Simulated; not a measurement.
# Cu6S4K2Ni, PBE: a self-consistent calculation at fixed positions

Program: an electronic-structure code (development build), plane waves with its own PAW datasets. The cell is a crystal's, with a point defect. It was generated, and needn't be a real material.

## Input

Lengths are in Å, energies in eV and positions fractional. Keys for the starting density, mixing and convergence are left out.

```yaml
crystal:
  lattice:
    - [0.002408, 4.024254, -0.003044]
    - [7.589106, -2.007619, 0.013842]
    - [3.340066, 0.007779, -7.709651]
  atoms:
    - { symbol: Cu, position: [0.061582, 0.125353, 0.594705], spin: 1.0 }
    - { symbol: Cu, position: [0.941924, 0.881457, 0.397618], spin: 1.0 }
    - { symbol: S, position: [0.192508, 0.3849, 0.320207] }
    - { symbol: S, position: [0.809221, 0.602612, 0.686196] }
    - { symbol: Cu, position: [0.688749, 0.376051, 0.573013], spin: 1.0 }
    - { symbol: Cu, position: [0.307084, 0.623132, 0.424543], spin: 1.0 }
    - { symbol: K, position: [0.136842, 0.268494, 0.955903] }
    - { symbol: K, position: [0.867976, 0.729428, 0.044456] }
    - { symbol: Cu, position: [0.595517, 0.195074, 0.354356], spin: 1.0 }
    - { symbol: Cu, position: [0.401988, 0.808529, 0.64118], spin: 1.0 }
    - { symbol: S, position: [0.525267, 0.042167, 0.758852] }
    - { symbol: S, position: [0.476556, 0.958279, 0.237213] }
    - { symbol: Ni, position: [0.935335, 0.840208, 0.671677], spin: 2.0 }
kpoints:
  mp_grid: { grid: [5, 3, 3], shift: [0.5, 0.0, 0.5] }
magnetization:
  spin_polarized: true
scf:
  occupations: { method: fermi_dirac }
hamiltonian:
  pseudopotentials: { kind: paw }
  xc: pbe
total_charge: 1
basis:
  ecutwfc: 420
```

## Result

- Free energy: -52284.4213 eV per cell, -4021.8786 eV per atom (its zero depends on the PAW datasets)
- Energy extrapolated to zero smearing: -52284.3167 eV per cell
- Valence electrons: 173
- k-points at the start of the run: 23
- Spin: collinear, with every site's spin moment under 0.01 μB

Electrons near each atom are the smooth valence density's integral over a sphere (radii in Å: Cu 1.40, S 1.32, K 1.40, Ni 1.38). The spheres may overlap, only waves up to 11 Å⁻¹ are summed, and the values aren't ionic charges.

| Atom | Electrons |
|---|---|
| Cu 1 | 18.99 |
| Cu 2 | 18.67 |
| S 3 | 5.31 |
| S 4 | 6.23 |
| Cu 5 | 18.47 |
| Cu 6 | 18.43 |
| K 7 | 7.82 |
| K 8 | 7.84 |
| Cu 9 | 18.42 |
| Cu 10 | 19.22 |
| S 11 | 5.34 |
| S 12 | 5.34 |
| Ni 13 | 19.51 |

Long-wave Fourier components of the smooth valence density, as its integral over the cell times exp(-iG·r), in electrons:

| h k l | d, Å | Re | Im |
|---|---|---|---|
| 0 0 1 | 7.715 | -80.7 | 13.9 |
| 0 1 0 | 6.970 | 22.0 | 13.2 |
| 0 1 1 | 6.644 | -20.3 | 1.45 |
| 0 1 -1 | 4.380 | 3.42 | -12.2 |
| 0 1 2 | 4.141 | -6.57 | -14.7 |
| 1 0 0 | 3.867 | 9.20 | 5.16 |
| 1 -1 0 | 3.866 | 6.22 | -9.05 |
| 0 0 2 | 3.857 | 11.9 | -12.0 |
| 0 2 1 | 3.788 | -9.95 | -12.4 |
| 1 0 1 | 3.622 | -0.08 | 9.57 |
| 1 -1 -1 | 3.617 | 0.08 | -6.46 |
| 0 2 0 | 3.485 | -31.8 | 13.7 |
| 0 2 2 | 3.322 | 14.7 | -2.01 |
| 1 -1 1 | 3.315 | 6.50 | 13.3 |

This state isn't known to be the ground state.
